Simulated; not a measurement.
# Si3Y4Au4, r2SCAN: a self-consistent calculation at fixed positions

Program: an electronic-structure code (development build), plane waves with its own PAW datasets. The cell is a crystal's, with a point defect. It was generated, and needn't be a real material.

## Input

Lengths are in Å, energies in eV and positions fractional. Keys for the starting density, mixing and convergence are left out.

```yaml
crystal:
  lattice:
    - [6.351532, 3.745771, -0.054391]
    - [-2.110243, 3.733761, 0.020882]
    - [4.164655, 0.010198, 7.449907]
  atoms:
    - { symbol: Si, position: [0.260353, 0.410518, 0.764496] }
    - { symbol: Si, position: [0.761472, 0.894078, 0.75733] }
    - { symbol: Si, position: [0.192807, 0.133277, 0.243196] }
    - { symbol: "Y", position: [0.005187, 0.04038, 0.002971] }
    - { symbol: "Y", position: [0.501856, 0.530242, 0.038024] }
    - { symbol: "Y", position: [0.259702, 0.767484, 0.450623] }
    - { symbol: "Y", position: [0.76703, 0.239204, 0.477124] }
    - { symbol: Au, position: [0.04239, 0.619177, 0.242857] }
    - { symbol: Au, position: [0.578571, 0.167289, 0.262439] }
    - { symbol: Au, position: [0.468509, 0.874564, 0.7463] }
    - { symbol: Au, position: [0.002371, 0.397346, 0.740003] }
kpoints:
  mp_grid: { grid: [3, 4, 3], shift: [0.5, 0.0, 0.5] }
magnetization:
  spin_polarized: false
scf:
  occupations: { method: fermi_dirac, width: 0.0135 }
  lower_state_search: "off"
hamiltonian:
  pseudopotentials: { kind: paw }
  xc: r2scan
basis:
  ecutwfc: 500
```

## Result

- Free energy: -70016.1772 eV per cell, -6365.1070 eV per atom (its zero depends on the PAW datasets)
- Energy extrapolated to zero smearing: -70016.1763 eV per cell
- Valence electrons: 132
- k-points at the start of the run: 19
- Spin: not polarised

Electrons near each atom are the smooth valence density's integral over a sphere (radii in Å: Si 1.40, Y 1.40, Au 1.40). The spheres may overlap, only waves up to 11 Å⁻¹ are summed, and the values aren't ionic charges.

| Atom | Electrons |
|---|---|
| Si 1 | 4.25 |
| Si 2 | 3.59 |
| Si 3 | 3.72 |
| Y 4 | 8.87 |
| Y 5 | 8.80 |
| Y 6 | 8.87 |
| Y 7 | 8.86 |
| Au 8 | 18.19 |
| Au 9 | 18.00 |
| Au 10 | 18.15 |
| Au 11 | 18.30 |

Long-wave Fourier components of the smooth valence density, as its integral over the cell times exp(-iG·r), in electrons:

| h k l | d, Å | Re | Im |
|---|---|---|---|
| 0 0 1 | 7.487 | -1.23 | -3.37 |
| 1 0 0 | 6.653 | 3.35 | -3.16 |
| 1 0 1 | 6.575 | 3.93 | -1.78 |
| 1 0 -1 | 4.162 | -2.18 | -1.06 |
| 0 1 0 | 4.133 | -2.27 | -3.04 |
| 0 1 -1 | 4.111 | 3.00 | -0.32 |
| 1 0 2 | 4.105 | -0.49 | 1.22 |
| 0 0 2 | 3.743 | -36.5 | 1.37 |
| 1 1 0 | 3.737 | -3.70 | 2.81 |
| 2 0 1 | 3.686 | -1.02 | 3.97 |
| 1 -1 1 | 3.677 | -6.40 | 4.78 |
| 1 1 1 | 3.345 | 37.6 | -16.5 |
| 1 1 -1 | 3.342 | -37.1 | 13.9 |
| 2 0 0 | 3.327 | 38.7 | -11.9 |

This state isn't known to be the ground state.
